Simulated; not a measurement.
# In2Li2P3, PBE: a self-consistent calculation at fixed positions

Program: an electronic-structure code (development build), plane waves with its own PAW datasets. The cell is a crystal's, with a point defect. It was generated, and needn't be a real material.

## Input

Lengths are in Å, energies in eV and positions fractional. Keys for the starting density, mixing and convergence are left out.

```yaml
crystal:
  lattice:
    - [-0.090081, 4.858943, 0.059507]
    - [4.984746, -0.090081, 0.09251]
    - [2.348568, 2.320901, -4.921089]
  atoms:
    - { symbol: In, position: [0.01978, 0.008505, 0.043795] }
    - { symbol: In, position: [0.754431, 0.264062, 0.498557] }
    - { symbol: Li, position: [0.492606, 0.428373, 0.098927] }
    - { symbol: Li, position: [0.190644, 0.709069, 0.549632] }
    - { symbol: P, position: [0.268712, 0.292169, 0.44814] }
    - { symbol: P, position: [0.97929, 0.5353, 0.019478] }
    - { symbol: P, position: [0.518521, 0.961084, 0.051388] }
kpoints:
  mp_grid: { grid: [4, 4, 4], shift: [0.0, 0.0, 0.0] }
magnetization:
  spin_polarized: false
scf:
  occupations: { method: fermi_dirac, width: 0.0391 }
  lower_state_search: "off"
hamiltonian:
  pseudopotentials: { kind: paw }
  xc: pbe
basis:
  ecutwfc: 420
```

## Result

- Free energy: -13868.9019 eV per cell, -1981.2717 eV per atom (its zero depends on the PAW datasets)
- Energy extrapolated to zero smearing: -13868.8940 eV per cell
- Valence electrons: 47
- k-points at the start of the run: 36
- Spin: not polarised

Electrons near each atom are the smooth valence density's integral over a sphere (radii in Å: In 1.40, Li 1.40, P 1.39). The spheres may overlap, only waves up to 11 Å⁻¹ are summed, and the values aren't ionic charges.

| Atom | Electrons |
|---|---|
| In 1 | 11.73 |
| In 2 | 11.69 |
| Li 3 | 3.97 |
| Li 4 | 2.94 |
| P 5 | 4.81 |
| P 6 | 4.72 |
| P 7 | 4.59 |

Long-wave Fourier components of the smooth valence density, as its integral over the cell times exp(-iG·r), in electrons:

| h k l | d, Å | Re | Im |
|---|---|---|---|
| 0 0 1 | 4.993 | 2.88 | -6.26 |
| 0 1 0 | 4.527 | 5.39 | -10.9 |
| 1 0 0 | 4.412 | 8.07 | 3.86 |
| 0 1 1 | 4.388 | 7.54 | 8.79 |
| 1 0 1 | 4.323 | 6.27 | -5.39 |
| 1 -1 0 | 3.543 | -2.31 | -1.79 |
| 1 1 1 | 3.413 | -2.91 | -2.87 |
| 1 -1 1 | 2.901 | 12.4 | -4.10 |
| 1 1 0 | 2.879 | 12.7 | 0.40 |
| 1 -1 -1 | 2.878 | 13.1 | 2.58 |
| 0 1 -1 | 2.819 | 8.39 | 7.84 |
| 1 0 -1 | 2.779 | 4.83 | -4.20 |
| 1 1 2 | 2.760 | 11.2 | -5.78 |
| 0 1 2 | 2.719 | 5.12 | -9.10 |

This state isn't known to be the ground state.
